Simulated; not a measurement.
# Ta6Sb2, r2SCAN: a self-consistent calculation at fixed positions

Program: an electronic-structure code (development build), plane waves with its own PAW datasets. The cell is a slab in vacuum. It was generated, and needn't be a real material.

## Input

Lengths are in Å, energies in eV and positions fractional. Keys for the starting density, mixing and convergence are left out.

```yaml
crystal:
  lattice:
    - [5.426274, 0.0, 0.0]
    - [0.254566, -5.322668, 0.0]
    - [0.0, 0.0, 16.665935]
  atoms:
    - { symbol: Ta, position: [0.006555, 0.479827, 0.12182] }
    - { symbol: Ta, position: [0.265423, 0.963875, 0.201087] }
    - { symbol: Ta, position: [0.007678, 0.443915, 0.283783] }
    - { symbol: Ta, position: [0.761177, 0.964364, 0.199846] }
    - { symbol: Ta, position: [0.494564, 0.745413, 0.039002] }
    - { symbol: Ta, position: [0.49914, 0.24665, 0.04027] }
    - { symbol: Sb, position: [0.993574, 0.9909, 0.03805] }
    - { symbol: Sb, position: [0.499035, 0.468495, 0.19949] }
kpoints:
  mp_grid: { grid: [4, 4, 1], shift: [0.0, 0.5, 0.0] }
magnetization:
  spin_polarized: false
scf:
  occupations: { method: fermi_dirac }
  lower_state_search: "off"
hamiltonian:
  pseudopotentials: { kind: paw }
  xc: r2scan
basis:
  ecutwfc: 500
```

## Result

- Free energy: -72655.4138 eV per cell, -9081.9267 eV per atom (its zero depends on the PAW datasets)
- Energy extrapolated to zero smearing: -72655.2426 eV per cell
- Valence electrons: 108
- k-points at the start of the run: 8
- Spin: not polarised

Electrons near each atom are the smooth valence density's integral over a sphere (radii in Å: Ta 1.40, Sb 1.40). The spheres may overlap, only waves up to 11 Å⁻¹ are summed, and the values aren't ionic charges.

| Atom | Electrons |
|---|---|
| Ta 1 | 11.04 |
| Ta 2 | 11.10 |
| Ta 3 | 10.94 |
| Ta 4 | 11.09 |
| Ta 5 | 11.13 |
| Ta 6 | 11.15 |
| Sb 7 | 13.19 |
| Sb 8 | 13.26 |

Long-wave Fourier components of the smooth valence density, as its integral over the cell times exp(-iG·r), in electrons:

| h k l | d, Å | Re | Im |
|---|---|---|---|
| 0 0 1 | 16.666 | 57.7 | -69.0 |
| 0 0 2 | 8.333 | -7.62 | -46.5 |
| 0 0 3 | 5.555 | -3.19 | -2.17 |
| 1 0 0 | 5.420 | -0.23 | -0.87 |
| 0 1 0 | 5.323 | 0.60 | -1.89 |
| 1 0 1 | 5.154 | -7.02 | -2.83 |
| 1 0 -1 | 5.154 | -5.36 | 2.75 |
| 0 1 1 | 5.070 | 6.44 | 6.78 |
| 0 1 -1 | 5.070 | 10.7 | -4.64 |
| 1 0 2 | 4.543 | -5.03 | 5.76 |
| 1 0 -2 | 4.543 | -4.81 | -4.51 |
| 0 1 2 | 4.486 | 13.3 | -1.28 |
| 0 1 -2 | 4.486 | 10.7 | 5.22 |
| 0 0 4 | 4.167 | 22.1 | -3.96 |

This state isn't known to be the ground state.
